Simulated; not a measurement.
# Nb2Se8Cu2Cs4S, a composed functional: a self-consistent calculation at fixed positions

Program: an electronic-structure code (development build), plane waves with its own PAW datasets. The cell is a crystal's, with a point defect. It was generated, and needn't be a real material.

## Input

Lengths are in Å, energies in eV and positions fractional. Keys for the starting density, mixing and convergence are left out.

```yaml
crystal:
  lattice:
    - [-5.884237, -0.004922, -0.019905]
    - [2.985703, 0.058202, 12.811255]
    - [2.948261, 7.312565, 0.04172]
  atoms:
    - { symbol: Nb, position: [0.646384, 0.246778, 0.253143], spin: 1.0 }
    - { symbol: Nb, position: [0.390744, 0.744095, 0.766693], spin: 1.0 }
    - { symbol: Se, position: [0.788411, 0.358547, 0.055033] }
    - { symbol: Se, position: [0.552438, 0.345609, 0.441778] }
    - { symbol: Se, position: [0.953798, 0.142845, 0.466301] }
    - { symbol: Se, position: [0.208365, 0.147829, 0.053355] }
    - { symbol: Se, position: [0.15013, 0.642544, 0.934718] }
    - { symbol: Se, position: [0.508087, 0.653651, 0.572497] }
    - { symbol: Se, position: [0.105797, 0.85154, 0.545542] }
    - { symbol: Se, position: [0.765318, 0.86257, 0.952831] }
    - { symbol: Cu, position: [0.128618, 0.254118, 0.246799], spin: 1.0 }
    - { symbol: Cu, position: [0.933326, 0.775985, 0.746316], spin: 1.0 }
    - { symbol: Cs, position: [0.185478, 0.379022, 0.749784] }
    - { symbol: Cs, position: [0.517336, 0.099762, 0.756443] }
    - { symbol: Cs, position: [0.801213, 0.619874, 0.215353] }
    - { symbol: Cs, position: [0.426835, 0.907012, 0.225107] }
    - { symbol: S, position: [0.22754, 0.410244, 0.198611] }
kpoints:
  mp_grid: { grid: [4, 2, 3], shift: [0.5, 0.0, 0.5] }
magnetization:
  spin_polarized: true
scf:
  occupations: { method: fermi_dirac }
hamiltonian:
  pseudopotentials: { kind: paw }
  xc: { exchange: r2scan, correlation: pbe }
total_charge: 1
basis:
  ecutwfc: 500
```

## Result

- Free energy: -89877.7126 eV per cell, -5286.9243 eV per atom (its zero depends on the PAW datasets)
- Energy extrapolated to zero smearing: -89877.6277 eV per cell
- Valence electrons: 233
- k-points at the start of the run: 12
- Spin: collinear

Electrons near each atom are the smooth valence density's integral over a sphere (radii in Å: Nb 1.40, Se 1.40, Cu 1.40, Cs 1.40, S 1.32). The spheres may overlap, only waves up to 11 Å⁻¹ are summed, and the values aren't ionic charges. The spin moments are the program's own, from other spheres that don't overlap.

| Atom | Electrons | Spin moment, μB |
|---|---|---|
| Nb 1 | 11.45 | 0.02 |
| Nb 2 | 11.38 | 0.00 |
| Se 3 | 15.27 | 0.04 |
| Se 4 | 15.23 | 0.04 |
| Se 5 | 15.04 | 0.01 |
| Se 6 | 15.07 | 0.01 |
| Se 7 | 15.15 | 0.01 |
| Se 8 | 15.10 | 0.00 |
| Se 9 | 15.17 | 0.00 |
| Se 10 | 15.13 | 0.00 |
| Cu 11 | 18.99 | 0.15 |
| Cu 12 | 18.61 | 0.01 |
| Cs 13 | 6.70 | 0.01 |
| Cs 14 | 6.69 | 0.00 |
| Cs 15 | 6.68 | 0.00 |
| Cs 16 | 6.68 | 0.00 |
| S 17 | 5.50 | 0.07 |

Long-wave Fourier components of the smooth valence density, as its integral over the cell times exp(-iG·r), in electrons:

| h k l | d, Å | Re | Im |
|---|---|---|---|
| 0 1 0 | 12.801 | 0.35 | -3.72 |
| 0 0 1 | 7.310 | 5.38 | -2.02 |
| 0 2 0 | 6.400 | -79.1 | 9.68 |
| 0 1 1 | 6.372 | -76.5 | 6.59 |
| 0 1 -1 | 6.324 | 70.1 | -4.83 |
| 1 -1 -1 | 5.352 | -17.7 | 5.85 |
| 1 -1 0 | 5.339 | 17.7 | -3.65 |
| 1 0 0 | 5.332 | 21.0 | -7.17 |
| 1 0 -1 | 5.331 | 11.5 | -1.12 |
| 0 2 1 | 4.836 | 9.01 | -0.36 |
| 0 2 -1 | 4.795 | 0.84 | 3.13 |
| 1 -2 -1 | 4.620 | 14.6 | 2.71 |
| 1 -2 0 | 4.603 | 9.58 | 3.12 |
| 1 1 0 | 4.590 | 13.7 | -0.59 |

This state isn't known to be the ground state.
